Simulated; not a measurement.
# La2Yb10, PBE: a self-consistent calculation at fixed positions

Program: an electronic-structure code (development build), plane waves with its own PAW datasets. The cell is a known structure type with other elements put in, at an estimated volume. It was generated, and needn't be a real material.

## Input

Lengths are in Å, energies in eV and positions fractional. Keys for the starting density, mixing and convergence are left out.

```yaml
crystal:
  lattice:
    - [3.05983614, 5.29978966, 4.80491638]
    - [-3.05983614, 5.29978966, 0.0]
    - [3.05983614, 5.29978966, -4.80491638]
  atoms:
    - { symbol: La, position: [0.0, 0.0, 0.0] }
    - { symbol: La, position: [0.5, 0.0, 0.5] }
    - { symbol: Yb, position: [0.0, 0.5, 0.5] }
    - { symbol: Yb, position: [0.5, 0.5, 0.0] }
    - { symbol: Yb, position: [0.0, 0.0, 0.5] }
    - { symbol: Yb, position: [0.5, 0.0, 0.0] }
    - { symbol: Yb, position: [0.25, 0.5, 0.75] }
    - { symbol: Yb, position: [0.75, 0.5, 0.25] }
    - { symbol: Yb, position: [0.16665, 0.3334, 0.16665] }
    - { symbol: Yb, position: [0.66665, 0.3334, 0.66665] }
    - { symbol: Yb, position: [0.3333, 0.6667, 0.3333] }
    - { symbol: Yb, position: [0.8333, 0.6667, 0.8333] }
kpoints:
  mp_grid: { grid: [3, 4, 3], shift: [0.5, 0.5, 0.5] }
magnetization:
  spin_polarized: true
scf:
  occupations: { method: fermi_dirac, width: 0.1059 }
hamiltonian:
  pseudopotentials: { kind: paw }
  xc: pbe
basis:
  ecutwfc: 420
```

## Result

- Free energy: -150442.7933 eV per cell, -12536.8994 eV per atom (its zero depends on the PAW datasets)
- Energy extrapolated to zero smearing: -150442.4417 eV per cell
- Valence electrons: 262
- k-points at the start of the run: 12
- Spin: collinear, with every site's spin moment under 0.01 μB

Electrons near each atom are the smooth valence density's integral over a sphere (radii in Å: La 1.40, Yb 1.40). The spheres may overlap, only waves up to 11 Å⁻¹ are summed, and the values aren't ionic charges.

| Atom | Electrons |
|---|---|
| La 1 | 8.22 |
| La 2 | 8.22 |
| Yb 3 | 22.37 |
| Yb 4 | 22.37 |
| Yb 5 | 22.37 |
| Yb 6 | 22.37 |
| Yb 7 | 22.37 |
| Yb 8 | 22.37 |
| Yb 9 | 22.37 |
| Yb 10 | 22.37 |
| Yb 11 | 22.37 |
| Yb 12 | 22.37 |

Long-wave Fourier components of the smooth valence density, as its integral over the cell times exp(-iG·r), in electrons:

| h k l | d, Å | Re | Im |
|---|---|---|---|
| 0 1 0 | 5.300 | -67.9 | 0.01 |
| 1 0 1 | 5.300 | -67.9 | -0.01 |
| 1 1 1 | 5.300 | -67.9 | 0.00 |
| 1 0 -1 | 4.805 | -26.3 | 0.00 |
| 0 0 2 | 3.560 | 10.3 | -0.01 |
| 1 1 -1 | 3.560 | 10.3 | 0.01 |
| 1 -1 -1 | 3.560 | 10.3 | -0.01 |
| 2 0 0 | 3.560 | 10.3 | -0.01 |
| 0 1 2 | 3.560 | 10.3 | 0.00 |
| 2 1 0 | 3.560 | 10.3 | 0.00 |
| 1 -1 1 | 3.060 | 41.6 | 0.04 |
| 1 2 1 | 3.060 | 41.6 | -0.02 |
| 2 1 2 | 3.060 | 41.6 | 0.02 |
| 0 2 0 | 2.650 | 66.8 | 0.02 |

This state isn't known to be the ground state.
